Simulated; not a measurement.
# NaCd4Se3, r2SCAN: a self-consistent calculation at fixed positions

Program: an electronic-structure code (development build), plane waves with its own PAW datasets. The cell is a known structure type with other elements put in, at an estimated volume. It was generated, and needn't be a real material.

## Input

Lengths are in Å, energies in eV and positions fractional. Keys for the starting density, mixing and convergence are left out.

```yaml
crystal:
  lattice:
    - [2.321185, 4.020403, 0.0]
    - [-2.321185, 4.020403, 0.0]
    - [0.0, -2.680268, 11.700238]
  atoms:
    - { symbol: Na, position: [0.5, 0.5, 0.5] }
    - { symbol: Cd, position: [0.09568, 0.09568, 0.28704] }
    - { symbol: Cd, position: [0.90432, 0.90432, 0.71296] }
    - { symbol: Cd, position: [0.29908, 0.29908, 0.89724] }
    - { symbol: Cd, position: [0.70092, 0.70092, 0.10276] }
    - { symbol: Se, position: [0.22053, 0.22053, 0.66159] }
    - { symbol: Se, position: [0.77947, 0.77947, 0.33841] }
    - { symbol: Se, position: [0.0, 0.0, 0.0] }
kpoints:
  mp_grid: { grid: [5, 5, 2], shift: [0.0, 0.0, 0.5] }
magnetization:
  spin_polarized: false
scf:
  occupations: { method: fermi_dirac }
  lower_state_search: "off"
hamiltonian:
  pseudopotentials: { kind: paw }
  xc: r2scan
basis:
  ecutwfc: 500
```

## Result

- Free energy: -50998.4454 eV per cell, -6374.8057 eV per atom (its zero depends on the PAW datasets)
- Energy extrapolated to zero smearing: -50998.3599 eV per cell
- Valence electrons: 137
- k-points at the start of the run: 15
- Spin: not polarised

Electrons near each atom are the smooth valence density's integral over a sphere (radii in Å: Na 1.40, Cd 1.40, Se 1.40). The spheres may overlap, only waves up to 11 Å⁻¹ are summed, and the values aren't ionic charges.

| Atom | Electrons |
|---|---|
| Na 1 | 8.14 |
| Cd 2 | 18.63 |
| Cd 3 | 18.63 |
| Cd 4 | 18.61 |
| Cd 5 | 18.61 |
| Se 6 | 15.04 |
| Se 7 | 15.04 |
| Se 8 | 14.93 |

Long-wave Fourier components of the smooth valence density, as its integral over the cell times exp(-iG·r), in electrons:

| h k l | d, Å | Re | Im |
|---|---|---|---|
| 0 0 1 | 11.700 | 12.5 | 0.00 |
| 0 0 2 | 5.850 | -12.2 | 0.00 |
| 0 1 0 | 3.994 | 26.5 | 0.00 |
| 1 0 0 | 3.994 | 26.5 | 0.00 |
| 1 1 -1 | 3.994 | 26.5 | 0.00 |
| 0 1 -1 | 3.919 | -17.9 | 0.00 |
| 1 0 -1 | 3.919 | -17.9 | 0.00 |
| 1 1 0 | 3.919 | -17.9 | 0.00 |
| 0 0 3 | 3.900 | 39.3 | 0.00 |
| 0 1 1 | 3.655 | 25.0 | 0.00 |
| 1 0 1 | 3.655 | 25.0 | 0.00 |
| 1 1 -2 | 3.655 | 25.0 | 0.00 |
| 1 1 1 | 3.489 | -34.6 | 0.00 |
| 0 1 -2 | 3.489 | -34.6 | 0.00 |

This state isn't known to be the ground state.
